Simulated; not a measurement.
# Ce12Ru4, r2SCAN: a self-consistent calculation at fixed positions

Program: an electronic-structure code (development build), plane waves with its own PAW datasets. The cell is strained, with displaced atoms. It was generated, and needn't be a real material.

## Input

Lengths are in Å, energies in eV and positions fractional. Keys for the starting density, mixing and convergence are left out.

```yaml
crystal:
  lattice:
    - [7.35116847, -0.01618995, -0.09544916]
    - [-0.02204937, 10.11605239, -0.03127534]
    - [-0.08460207, -0.0203545, 6.55781213]
  atoms:
    - { symbol: Ce, position: [0.16522566, 0.07101549, 0.67558155] }
    - { symbol: Ce, position: [0.33219284, 0.93939734, 0.17207833] }
    - { symbol: Ce, position: [0.68123401, 0.4381109, 0.83298815] }
    - { symbol: Ce, position: [0.82589034, 0.56628741, 0.34144269] }
    - { symbol: Ce, position: [0.82491072, 0.93291058, 0.33527199] }
    - { symbol: Ce, position: [0.66588638, 0.05637579, 0.82353308] }
    - { symbol: Ce, position: [0.33405182, 0.55584093, 0.16808301] }
    - { symbol: Ce, position: [0.16600453, 0.43586851, 0.65966075] }
    - { symbol: Ce, position: [0.05363609, 0.25590274, 0.13910474] }
    - { symbol: Ce, position: [0.45894395, 0.74529137, 0.64481063] }
    - { symbol: Ce, position: [0.55315416, 0.25326406, 0.3480811] }
    - { symbol: Ce, position: [0.94427974, 0.74339695, 0.85106877] }
    - { symbol: Ru, position: [0.36931258, 0.25300456, 0.97332085] }
    - { symbol: Ru, position: [0.12833417, 0.75124274, 0.4576387] }
    - { symbol: Ru, position: [0.86526906, 0.25284171, 0.52040642] }
    - { symbol: Ru, position: [0.63391952, 0.75438124, 0.03027567] }
kpoints:
  mp_grid: { grid: [3, 2, 3], shift: [0.5, 0.5, 0.0] }
magnetization:
  spin_polarized: false
scf:
  occupations: { method: fermi_dirac, width: 0.0136 }
  lower_state_search: standard
hamiltonian:
  pseudopotentials: { kind: paw }
  xc: r2scan
basis:
  ecutwfc: 500
```

## Result

- Free energy: -102639.5280 eV per cell, -6414.9705 eV per atom (its zero depends on the PAW datasets)
- Energy extrapolated to zero smearing: -102639.5103 eV per cell
- Valence electrons: 208
- k-points at the start of the run: 9
- Spin: not polarised

Electrons near each atom are the smooth valence density's integral over a sphere (radii in Å: Ce 1.40, Ru 1.40). The spheres may overlap, only waves up to 11 Å⁻¹ are summed, and the values aren't ionic charges.

| Atom | Electrons |
|---|---|
| Ce 1 | 9.29 |
| Ce 2 | 9.28 |
| Ce 3 | 9.29 |
| Ce 4 | 9.31 |
| Ce 5 | 9.31 |
| Ce 6 | 9.28 |
| Ce 7 | 9.28 |
| Ce 8 | 9.31 |
| Ce 9 | 9.43 |
| Ce 10 | 9.40 |
| Ce 11 | 9.48 |
| Ce 12 | 9.41 |
| Ru 13 | 15.23 |
| Ru 14 | 15.15 |
| Ru 15 | 15.24 |
| Ru 16 | 15.23 |

Long-wave Fourier components of the smooth valence density, as its integral over the cell times exp(-iG·r), in electrons:

| h k l | d, Å | Re | Im |
|---|---|---|---|
| 0 1 0 | 10.116 | -1.63 | -0.22 |
| 1 0 0 | 7.349 | -0.15 | 2.41 |
| 0 0 1 | 6.556 | -0.77 | -1.72 |
| 1 -1 0 | 5.958 | 1.35 | 0.36 |
| 1 1 0 | 5.933 | -3.69 | -0.10 |
| 0 1 -1 | 5.518 | -5.19 | -0.79 |
| 0 1 1 | 5.486 | 6.28 | -0.49 |
| 0 2 0 | 5.058 | -40.0 | 2.10 |
| 1 0 -1 | 4.957 | -30.6 | -2.04 |
| 1 0 1 | 4.831 | -33.0 | -0.97 |
| 1 1 -1 | 4.454 | -34.4 | 2.06 |
| 1 -1 -1 | 4.448 | 33.4 | -0.96 |
| 1 -1 1 | 4.372 | 31.3 | 0.91 |
| 1 1 1 | 4.346 | -30.7 | -1.95 |

This state isn't known to be the ground state.
